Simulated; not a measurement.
# Sn2Nb2Rh2, HSE06: a self-consistent calculation at fixed positions

Program: an electronic-structure code (development build), plane waves with its own PAW datasets. The cell is strained, with displaced atoms. It was generated, and needn't be a real material.

## Input

Lengths are in Å, energies in eV and positions fractional. Keys for the starting density, mixing and convergence are left out.

```yaml
crystal:
  lattice:
    - [-3.009977, -0.031352, 2.97255]
    - [3.031112, 0.017139, 2.993686]
    - [0.04849, 5.881613, -0.014213]
  atoms:
    - { symbol: Sn, position: [0.001619, 0.493784, 0.251153] }
    - { symbol: Sn, position: [0.499842, 0.988201, 0.743341] }
    - { symbol: Nb, position: [0.001255, 0.003086, 0.992188] }
    - { symbol: Nb, position: [0.483404, 0.478692, 0.491874] }
    - { symbol: Rh, position: [0.995765, 0.008238, 0.493214] }
    - { symbol: Rh, position: [0.495365, 0.521012, 0.990761] }
kpoints:
  mp_grid: { grid: [3, 3, 2], shift: [0, 0, 0] }
magnetization:
  spin_polarized: false
scf:
  occupations: { method: fermi_dirac }
hamiltonian:
  pseudopotentials: { kind: paw }
  xc: hse06
basis:
  ecutwfc: 420
```

## Result

The hybrid ran on the mesh above. Its free energy and density were then corrected to a 4×4×3 mesh, by adding the change that a PBE run showed between the two meshes.

- Free energy: -33971.6462 eV per cell, -5661.9410 eV per atom (its zero depends on the PAW datasets)
- Valence electrons: 88
- k-points at the start of the run: 10
- Spin: not polarised

Electrons near each atom are the smooth valence density's integral over a sphere (radii in Å: Sn 1.40, Nb 1.40, Rh 1.40). The spheres may overlap, only waves up to 11 Å⁻¹ are summed, and the values aren't ionic charges.

| Atom | Electrons |
|---|---|
| Sn 1 | 13.11 |
| Sn 2 | 13.12 |
| Nb 3 | 11.40 |
| Nb 4 | 11.48 |
| Rh 5 | 16.60 |
| Rh 6 | 16.56 |

Long-wave Fourier components of the smooth valence density, as the integral over the cell of the density times exp(-iG·r), in electrons:

| h k l | d, Å | Re | Im |
|---|---|---|---|
| 0 0 1 | 5.881 | -0.60 | 0.20 |
| 0 1 0 | 4.260 | 0.15 | 0.04 |
| 1 0 0 | 4.230 | 0.04 | -1.18 |
| 0 1 1 | 3.463 | -9.89 | 20.9 |
| 1 0 -1 | 3.458 | -8.07 | 18.7 |
| 0 1 -1 | 3.437 | -7.49 | -14.6 |
| 1 0 1 | 3.410 | -8.26 | -18.4 |
| 1 -1 0 | 3.020 | 18.5 | 3.49 |
| 1 1 0 | 2.983 | 18.1 | -0.82 |
| 0 0 2 | 2.941 | 18.0 | 2.89 |
| 1 -1 -1 | 2.705 | 0.45 | 0.87 |
| 1 -1 1 | 2.669 | 0.05 | 1.16 |
| 1 1 -1 | 2.666 | 0.00 | -2.44 |
| 1 1 1 | 2.655 | 0.92 | -2.08 |

This state isn't known to be the ground state.
